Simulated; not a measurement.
# Br2O4U2, PBE: a self-consistent calculation at fixed positions

Program: an electronic-structure code (development build), plane waves with its own PAW datasets. The cell matches entry 2106379 of the Crystallography Open Database, at 1.031 times its volume per atom.

## Input

Lengths are in Å, energies in eV and positions fractional. Keys for the starting density, mixing and convergence are left out.

```yaml
crystal:
  lattice:
    - [4.14759, 0.0, 0.0]
    - [2.073795, -10.202303, 0.0]
    - [0.0, 0.0, -4.020314]
  atoms:
    - { symbol: Br, position: [0.18534, 0.62932, 0.75] }
    - { symbol: Br, position: [0.81466, 0.37068, 0.25] }
    - { symbol: O, position: [0.03554, 0.92892, 0.75] }
    - { symbol: O, position: [0.96446, 0.07108, 0.25] }
    - { symbol: U, position: [0.92182, 0.15636, 0.75] }
    - { symbol: U, position: [0.07818, 0.84364, 0.25] }
    - { symbol: O, position: [0.41922, 0.16156, 0.75] }
    - { symbol: O, position: [0.58078, 0.83844, 0.25] }
kpoints:
  mp_grid: { grid: [5, 2, 5], shift: [0.5, 0.0, 0.5] }
magnetization:
  spin_polarized: false
scf:
  occupations: { method: fermi_dirac }
  lower_state_search: "off"
hamiltonian:
  pseudopotentials: { kind: paw }
  xc: pbe
basis:
  ecutwfc: 420
```

## Result

- Free energy: -36028.4557 eV per cell, -4503.5570 eV per atom (its zero depends on the PAW datasets)
- Energy extrapolated to zero smearing: -36028.2230 eV per cell
- Valence electrons: 66
- k-points at the start of the run: 18
- Spin: not polarised

Electrons near each atom are the smooth valence density's integral over a sphere (radii in Å: Br 1.40, O 0.95, U 1.40). The spheres may overlap, only waves up to 11 Å⁻¹ are summed, and the values aren't ionic charges.

| Atom | Electrons |
|---|---|
| Br 1 | 6.06 |
| Br 2 | 6.06 |
| O 3 | 5.74 |
| O 4 | 5.74 |
| U 5 | 11.13 |
| U 6 | 11.13 |
| O 7 | 5.74 |
| O 8 | 5.74 |

Long-wave Fourier components of the smooth valence density, as the integral over the cell of the density times exp(-iG·r), in electrons:

| h k l | d, Å | Re | Im |
|---|---|---|---|
| 0 1 0 | 10.202 | 21.8 | 0.00 |
| 0 2 0 | 5.101 | -5.91 | 0.00 |
| 1 0 0 | 4.064 | 18.5 | 0.00 |
| 1 1 0 | 4.064 | 18.5 | 0.00 |
| 0 1 1 | 3.740 | 10.4 | 0.00 |
| 0 1 -1 | 3.740 | -10.4 | 0.00 |
| 1 2 0 | 3.541 | 1.64 | 0.00 |
| 1 -1 0 | 3.541 | 1.64 | 0.00 |
| 0 3 0 | 3.401 | -14.7 | 0.00 |
| 0 2 1 | 3.158 | 18.2 | 0.00 |
| 0 2 -1 | 3.158 | -18.2 | 0.00 |
| 1 3 0 | 2.909 | 7.85 | 0.00 |
| 1 -2 0 | 2.909 | 7.85 | 0.00 |
| 1 0 1 | 2.858 | 6.19 | 0.00 |

This state isn't known to be the ground state.
